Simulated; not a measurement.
# Ba2Co2S4, r2SCAN +U: a self-consistent calculation at fixed positions

Program: an electronic-structure code (development build), plane waves with its own PAW datasets. The cell matches entry 1005016 of the Crystallography Open Database, at 0.971 times its volume per atom.

## Input

Lengths are in Å, energies in eV and positions fractional. Keys for the starting density, mixing and convergence are left out.

```yaml
crystal:
  lattice:
    - [3.18887949, 3.21427646, 0.0]
    - [3.18887949, -3.21427646, 0.0]
    - [0.0, 0.0, -8.85240432]
  atoms:
    - { symbol: Ba, position: [0.25, 0.75, 0.8019] }
    - { symbol: Ba, position: [0.75, 0.25, 0.1981] }
    - { symbol: Co, position: [0.25, 0.75, 0.4068] }
    - { symbol: Co, position: [0.75, 0.25, 0.5932] }
    - { symbol: S, position: [0.25, 0.75, 0.1504] }
    - { symbol: S, position: [0.75, 0.25, 0.8496] }
    - { symbol: S, position: [0.75, 0.75, 0.5] }
    - { symbol: S, position: [0.25, 0.25, 0.5] }
kpoints:
  mp_grid: { grid: [4, 4, 2], shift: [0.0, 0.0, 0.0] }
magnetization:
  spin_polarized: true
scf:
  occupations: { method: fermi_dirac, width: 0.0192 }
hamiltonian:
  pseudopotentials: { kind: paw }
  xc: r2scan
  hubbard:
    projectors: all-electron-ortho-atomic
    sites: [{ species: Co, l: d, u_eff: 6.97 }]
basis:
  ecutwfc: 500
```

## Result

- Free energy: -25823.3197 eV per cell, -3227.9150 eV per atom (its zero depends on the PAW datasets)
- Energy extrapolated to zero smearing: -25823.3197 eV per cell
- Valence electrons: 78
- k-points at the start of the run: 20 (the crystal's symmetry wasn't imposed)
- Spin: collinear
- Total spin moment of the cell: about 0.0 μB

Electrons near each atom are the smooth valence density's integral over a sphere (radii in Å: Ba 1.40, Co 1.39, S 1.32). The spheres may overlap, only waves up to 11 Å⁻¹ are summed, and the values aren't ionic charges. The spin moments are the program's own, from other spheres that don't overlap.

| Atom | Electrons | Spin moment, μB |
|---|---|---|
| Ba 1 | 7.35 | 0.01 |
| Ba 2 | 7.35 | -0.01 |
| Co 3 | 16.38 | 2.64 |
| Co 4 | 16.38 | -2.64 |
| S 5 | 5.44 | 0.01 |
| S 6 | 5.44 | -0.01 |
| S 7 | 5.59 | 0.00 |
| S 8 | 5.59 | 0.00 |

Long-wave Fourier components of the smooth valence density, as its integral over the cell times exp(-iG·r), in electrons:

| h k l | d, Å | Re | Im |
|---|---|---|---|
| 0 0 1 | 8.852 | -26.1 | 0.00 |
| 0 0 2 | 4.426 | 7.81 | 0.00 |
| 0 1 1 | 4.031 | 12.1 | 0.00 |
| 0 1 -1 | 4.031 | -12.1 | 0.00 |
| 1 0 1 | 4.031 | -12.1 | 0.00 |
| 1 0 -1 | 4.031 | 12.1 | 0.00 |
| 1 -1 0 | 3.214 | -33.3 | 0.00 |
| 1 1 0 | 3.189 | 33.1 | 0.00 |
| 0 1 2 | 3.165 | -22.4 | 0.00 |
| 0 1 -2 | 3.165 | 22.4 | 0.00 |
| 1 0 2 | 3.165 | 22.4 | 0.00 |
| 1 0 -2 | 3.165 | -22.4 | 0.00 |
| 1 -1 1 | 3.021 | 9.85 | 0.00 |
| 1 -1 -1 | 3.021 | 9.85 | 0.00 |

This state isn't known to be the ground state.
